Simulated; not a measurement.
# S7SeY4K2Cu2, PBE: a self-consistent calculation at fixed positions

Program: an electronic-structure code (development build), plane waves with its own PAW datasets. The cell is a crystal's, with a point defect. It was generated, and needn't be a real material.

## Input

Lengths are in Å, energies in eV and positions fractional. Keys for the starting density, mixing and convergence are left out.

```yaml
crystal:
  lattice:
    - [3.913582, -0.023697, -0.035892]
    - [1.996846, -6.590952, -0.012009]
    - [0.124274, 0.012162, -13.708779]
  atoms:
    - { symbol: S, position: [0.225888, 0.468898, 0.364967], spin: 0.0 }
    - { symbol: S, position: [0.72033, 0.522911, 0.883713], spin: 0.0 }
    - { symbol: S, position: [0.731621, 0.554259, 0.610044], spin: 0.0 }
    - { symbol: Se, position: [0.273862, 0.492386, 0.100302], spin: 0.0 }
    - { symbol: "Y", position: [0.3896, 0.262415, 0.936685], spin: 0.0 }
    - { symbol: "Y", position: [0.631271, 0.724368, 0.454008], spin: 0.0 }
    - { symbol: "Y", position: [0.591817, 0.740781, 0.061974], spin: 0.0 }
    - { symbol: "Y", position: [0.373535, 0.25969, 0.571619], spin: 0.0 }
    - { symbol: S, position: [0.010045, 0.022911, 0.007059], spin: 0.0 }
    - { symbol: S, position: [0.063665, 0.005919, 0.515757], spin: 0.0 }
    - { symbol: K, position: [0.112384, 0.794993, 0.737778], spin: 0.0 }
    - { symbol: K, position: [0.909684, 0.233461, 0.255056], spin: 0.0 }
    - { symbol: S, position: [0.440858, 0.082408, 0.759011], spin: 0.0 }
    - { symbol: S, position: [0.561129, 0.864904, 0.225037], spin: 0.0 }
    - { symbol: Cu, position: [0.813441, 0.339656, 0.755693], spin: 1.0 }
    - { symbol: Cu, position: [0.183476, 0.662721, 0.241519], spin: 1.0 }
kpoints:
  mp_grid: { grid: [5, 3, 2], shift: [0.5, 0.5, 0.5] }
magnetization:
  spin_polarized: true
scf:
  occupations: { method: fermi_dirac }
hamiltonian:
  pseudopotentials: { kind: paw }
  xc: pbe
total_charge: -2
basis:
  ecutwfc: 420
```

## Result

- Free energy: -43507.5295 eV per cell, -2719.2206 eV per atom (its zero depends on the PAW datasets)
- Energy extrapolated to zero smearing: -43507.4540 eV per cell
- Valence electrons: 160
- k-points at the start of the run: 15
- Spin: collinear, with every site's spin moment under 0.01 μB

Electrons near each atom are the smooth valence density's integral over a sphere (radii in Å: S 1.32, Se 1.40, Y 1.40, K 1.40, Cu 1.40). The spheres may overlap, only waves up to 11 Å⁻¹ are summed, and the values aren't ionic charges.

| Atom | Electrons |
|---|---|
| S 1 | 5.56 |
| S 2 | 5.62 |
| S 3 | 5.56 |
| Se 4 | 15.53 |
| Y 5 | 9.07 |
| Y 6 | 9.05 |
| Y 7 | 9.28 |
| Y 8 | 9.00 |
| S 9 | 5.48 |
| S 10 | 5.49 |
| K 11 | 7.98 |
| K 12 | 7.92 |
| S 13 | 5.46 |
| S 14 | 5.57 |
| Cu 15 | 18.72 |
| Cu 16 | 19.08 |

Long-wave Fourier components of the smooth valence density, as its integral over the cell times exp(-iG·r), in electrons:

| h k l | d, Å | Re | Im |
|---|---|---|---|
| 0 0 1 | 13.707 | 10.6 | -4.00 |
| 0 0 2 | 6.854 | -19.1 | -14.8 |
| 0 1 0 | 6.579 | -30.6 | 0.96 |
| 0 1 -1 | 5.936 | -39.6 | -9.58 |
| 0 1 1 | 5.926 | 23.6 | 7.24 |
| 0 1 -2 | 4.751 | 3.28 | -5.75 |
| 0 1 2 | 4.741 | 17.3 | 6.53 |
| 0 0 3 | 4.569 | -6.74 | -5.89 |
| 1 1 0 | 3.763 | 10.8 | 3.07 |
| 0 1 -3 | 3.756 | 1.25 | -11.1 |
| 0 1 3 | 3.749 | 4.53 | 2.92 |
| 1 0 0 | 3.738 | 0.44 | -11.4 |
| 1 1 1 | 3.645 | 26.3 | 8.51 |
| 1 0 1 | 3.623 | -30.9 | -8.49 |

This state isn't known to be the ground state.
